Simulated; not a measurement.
# BaTiO3, a composed functional: a self-consistent calculation at fixed positions

Program: an electronic-structure code (development build), plane waves with its own PAW datasets. The cell is strained, with displaced atoms. It was generated, and needn't be a real material.

## Input

Lengths are in Å, energies in eV and positions fractional. Keys for the starting density, mixing and convergence are left out.

```yaml
crystal:
  lattice:
    - [3.871088, 0.017982, 0.032349]
    - [0.017982, 3.806963, -0.037173]
    - [0.032349, -0.037173, 3.862203]
  atoms:
    - { symbol: Ba, position: [0.014587, 0.004157, 0.009549] }
    - { symbol: Ti, position: [0.491143, 0.477029, 0.496145], spin: 1.0 }
    - { symbol: O, position: [0.521687, 0.480855, 0.994677] }
    - { symbol: O, position: [0.979064, 0.474335, 0.519873] }
    - { symbol: O, position: [0.471095, 0.992285, 0.513585] }
kpoints:
  mp_grid: { grid: [3, 3, 3], shift: [0, 0, 0] }
magnetization:
  spin_polarized: true
scf:
  occupations: { method: fermi_dirac }
hamiltonian:
  pseudopotentials: { kind: paw }
  xc: { preset: r2scan0, exx: 0.173 }
basis:
  ecutwfc: 500
```

## Result

The hybrid ran on the mesh above. Its free energy and density were then corrected to a 5×5×5 mesh, by adding the change that an r2SCAN run showed between the two meshes.

- Free energy: -10181.4334 eV per cell, -2036.2867 eV per atom (its zero depends on the PAW datasets)
- Valence electrons: 40
- k-points at the start of the run: 14
- Spin: collinear, with every site's spin moment under 0.01 μB

Electrons near each atom are the smooth valence density's integral over a sphere (radii in Å: Ba 1.40, Ti 1.40, O 0.95). The spheres may overlap, only waves up to 11 Å⁻¹ are summed, and the values aren't ionic charges.

| Atom | Electrons |
|---|---|
| Ba 1 | 7.54 |
| Ti 2 | 12.31 |
| O 3 | 5.85 |
| O 4 | 5.85 |
| O 5 | 5.87 |

Long-wave Fourier components of the smooth valence density, as its integral over the cell times exp(-iG·r), in electrons:

| h k l | d, Å | Re | Im |
|---|---|---|---|
| 1 0 0 | 3.870 | -8.38 | -0.48 |
| 0 0 1 | 3.861 | -8.42 | 0.74 |
| 0 1 0 | 3.806 | -8.28 | -2.53 |
| 1 0 1 | 2.757 | 5.16 | 0.91 |
| 0 1 -1 | 2.737 | 4.98 | 1.17 |
| 1 1 0 | 2.727 | 5.26 | -1.30 |
| 1 0 -1 | 2.711 | 5.12 | 0.87 |
| 1 -1 0 | 2.701 | 4.92 | -2.29 |
| 0 1 1 | 2.685 | 4.93 | 0.53 |
| 1 -1 1 | 2.240 | 6.73 | -1.00 |
| 1 1 -1 | 2.230 | 6.40 | 1.33 |
| 1 1 1 | 2.225 | 6.80 | -0.31 |
| 1 -1 -1 | 2.187 | 6.35 | 0.69 |
| 2 0 0 | 1.935 | 13.7 | 1.41 |

This state isn't known to be the ground state. A hybrid can settle in a wrong state on a partly filled d or f shell, so these values are doubtful.
